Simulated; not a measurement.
# Ti4C2S2, PBE: a self-consistent calculation at fixed positions

Program: an electronic-structure code (development build), plane waves with its own PAW datasets. The cell is strained, with displaced atoms. It was generated, and needn't be a real material.

## Input

Lengths are in Å, energies in eV and positions fractional. Keys for the starting density, mixing and convergence are left out.

```yaml
crystal:
  lattice:
    - [1.601752, 2.810292, 0.066993]
    - [-1.682478, 2.856899, 0.107654]
    - [-0.14187, 0.351813, 11.761251]
  atoms:
    - { symbol: Ti, position: [0.327233, 0.334943, 0.098939], spin: 1, spin_axis: [0.17634, -0.95902, -0.22177] }
    - { symbol: Ti, position: [0.690991, 0.641021, 0.601418], spin: 1, spin_axis: [-0.08237, 0.28407, -0.95526] }
    - { symbol: Ti, position: [0.321404, 0.325756, 0.399639], spin: 1, spin_axis: [-0.56411, 0.82383, -0.05557] }
    - { symbol: Ti, position: [0.666157, 0.681401, 0.900966], spin: 1, spin_axis: [0.66787, 0.64527, -0.37091] }
    - { symbol: C, position: [0.984552, 0.987682, 0.00249] }
    - { symbol: C, position: [0.012489, 0.979419, 0.501505] }
    - { symbol: S, position: [0.665614, 0.663468, 0.25078] }
    - { symbol: S, position: [0.34148, 0.319158, 0.750196] }
kpoints:
  mp_grid: { grid: [6, 6, 2], shift: [0.0, 0.5, 0.5] }
magnetization:
  noncollinear: true
  spin_orbit: false
scf:
  occupations: { method: gaussian, width: 0.1763 }
hamiltonian:
  pseudopotentials: { kind: paw }
  xc: pbe
basis:
  ecutwfc: 420
```

## Result

- Free energy: -12314.1103 eV per cell, -1539.2638 eV per atom (its zero depends on the PAW datasets)
- Energy extrapolated to zero smearing: -12314.0871 eV per cell
- Valence electrons: 68
- k-points at the start of the run: 72
- Spin: spinor wavefunctions, with every site's spin moment under 0.01 μB

Electrons near each atom are the smooth valence density's integral over a sphere (radii in Å: Ti 1.40, C 1.06, S 1.32). The spheres may overlap, only waves up to 11 Å⁻¹ are summed, and the values aren't ionic charges.

| Atom | Electrons |
|---|---|
| Ti 1 | 11.09 |
| Ti 2 | 11.08 |
| Ti 3 | 11.05 |
| Ti 4 | 11.05 |
| C 5 | 3.81 |
| C 6 | 3.78 |
| S 7 | 5.50 |
| S 8 | 5.51 |

Long-wave Fourier components of the smooth valence density, as its integral over the cell times exp(-iG·r), in electrons:

| h k l | d, Å | Re | Im |
|---|---|---|---|
| 0 0 1 | 11.742 | 0.14 | 0.04 |
| 0 0 2 | 5.871 | 10.2 | -0.15 |
| 0 0 3 | 3.914 | 0.64 | -0.11 |
| 0 0 4 | 2.936 | -13.1 | -0.16 |
| 0 1 0 | 2.874 | -11.8 | -0.12 |
| 1 1 0 | 2.829 | -13.1 | 0.17 |
| 0 1 1 | 2.825 | -8.86 | 0.65 |
| 1 0 0 | 2.806 | -10.1 | 0.17 |
| 1 1 1 | 2.789 | 9.33 | 0.93 |
| 0 1 -1 | 2.759 | 10.5 | 0.94 |
| 1 0 1 | 2.736 | -11.4 | 0.14 |
| 1 0 -1 | 2.723 | 9.35 | 0.09 |
| 1 1 -1 | 2.713 | -9.43 | 0.76 |
| 0 1 2 | 2.635 | 1.35 | 1.90 |

This state isn't known to be the ground state.
